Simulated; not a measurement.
# Pr4Cu4S8, a composed functional: a self-consistent calculation at fixed positions

Program: an electronic-structure code (development build), plane waves with its own PAW datasets. The cell matches entry 1531685 of the Crystallography Open Database, at 0.998 times its volume per atom.

## Input

Lengths are in Å, energies in eV and positions fractional. Keys for the starting density, mixing and convergence are left out.

```yaml
crystal:
  lattice:
    - [6.55242981, 0.0, 0.0]
    - [0.0, 7.21964408, 0.0]
    - [-1.03646545, 0.0, 6.78439094]
  atoms:
    - { symbol: Pr, position: [0.80755, 0.05263, 0.19761] }
    - { symbol: Pr, position: [0.19245, 0.55263, 0.30239] }
    - { symbol: Pr, position: [0.19245, 0.94737, 0.80239] }
    - { symbol: Pr, position: [0.80755, 0.44737, 0.69761] }
    - { symbol: Cu, position: [0.4135, 0.1558, 0.4372] }
    - { symbol: Cu, position: [0.5865, 0.6558, 0.0628] }
    - { symbol: Cu, position: [0.5865, 0.8442, 0.5628] }
    - { symbol: Cu, position: [0.4135, 0.3442, 0.9372] }
    - { symbol: S, position: [0.4116, 0.6161, 0.7196] }
    - { symbol: S, position: [0.5884, 0.1161, 0.7804] }
    - { symbol: S, position: [0.5884, 0.3839, 0.2804] }
    - { symbol: S, position: [0.4116, 0.8839, 0.2196] }
    - { symbol: S, position: [0.0832, 0.2279, 0.5008] }
    - { symbol: S, position: [0.9168, 0.7279, 0.9992] }
    - { symbol: S, position: [0.9168, 0.7721, 0.4992] }
    - { symbol: S, position: [0.0832, 0.2721, 0.0008] }
kpoints:
  mp_grid: { grid: [3, 3, 3], shift: [0.0, 0.0, 0.5] }
magnetization:
  spin_polarized: false
scf:
  occupations: { method: fermi_dirac }
  lower_state_search: standard
hamiltonian:
  pseudopotentials: { kind: paw }
  xc: { exchange: r2scan, correlation: pbe }
basis:
  ecutwfc: 500
```

## Result

- Free energy: -61581.5477 eV per cell, -3848.8467 eV per atom (its zero depends on the PAW datasets)
- Energy extrapolated to zero smearing: -61580.8687 eV per cell
- Valence electrons: 176
- k-points at the start of the run: 14 (the crystal's symmetry wasn't imposed)
- Spin: not polarised

Electrons near each atom are the smooth valence density's integral over a sphere (radii in Å: Pr 1.40, Cu 1.40, S 1.32). The spheres may overlap, only waves up to 11 Å⁻¹ are summed, and the values aren't ionic charges.

| Atom | Electrons |
|---|---|
| Pr 1 | 10.33 |
| Pr 2 | 10.34 |
| Pr 3 | 10.33 |
| Pr 4 | 10.34 |
| Cu 5 | 18.59 |
| Cu 6 | 18.59 |
| Cu 7 | 18.59 |
| Cu 8 | 18.59 |
| S 9 | 5.48 |
| S 10 | 5.48 |
| S 11 | 5.48 |
| S 12 | 5.48 |
| S 13 | 5.50 |
| S 14 | 5.50 |
| S 15 | 5.50 |
| S 16 | 5.50 |

Long-wave Fourier components of the smooth valence density, as its integral over the cell times exp(-iG·r), in electrons:

| h k l | d, Å | Re | Im |
|---|---|---|---|
| 1 0 0 | 6.477 | -45.7 | 0.00 |
| 0 1 1 | 4.944 | -23.9 | 0.00 |
| 0 1 -1 | 4.944 | -23.9 | 0.00 |
| 1 1 0 | 4.821 | -20.9 | 0.00 |
| 1 -1 0 | 4.821 | 20.9 | 0.00 |
| 1 1 -1 | 4.157 | 15.1 | 0.00 |
| 1 -1 -1 | 4.157 | 15.1 | 0.00 |
| 1 1 1 | 3.737 | 39.2 | 0.00 |
| 1 -1 1 | 3.737 | 39.2 | 0.00 |
| 0 2 0 | 3.610 | -13.6 | 0.00 |
| 0 0 2 | 3.392 | 23.5 | 0.00 |
| 2 0 0 | 3.239 | 21.0 | 0.00 |
| 1 0 -2 | 3.211 | -56.7 | 0.00 |
| 0 2 1 | 3.187 | -23.9 | 0.00 |

This state isn't known to be the ground state.
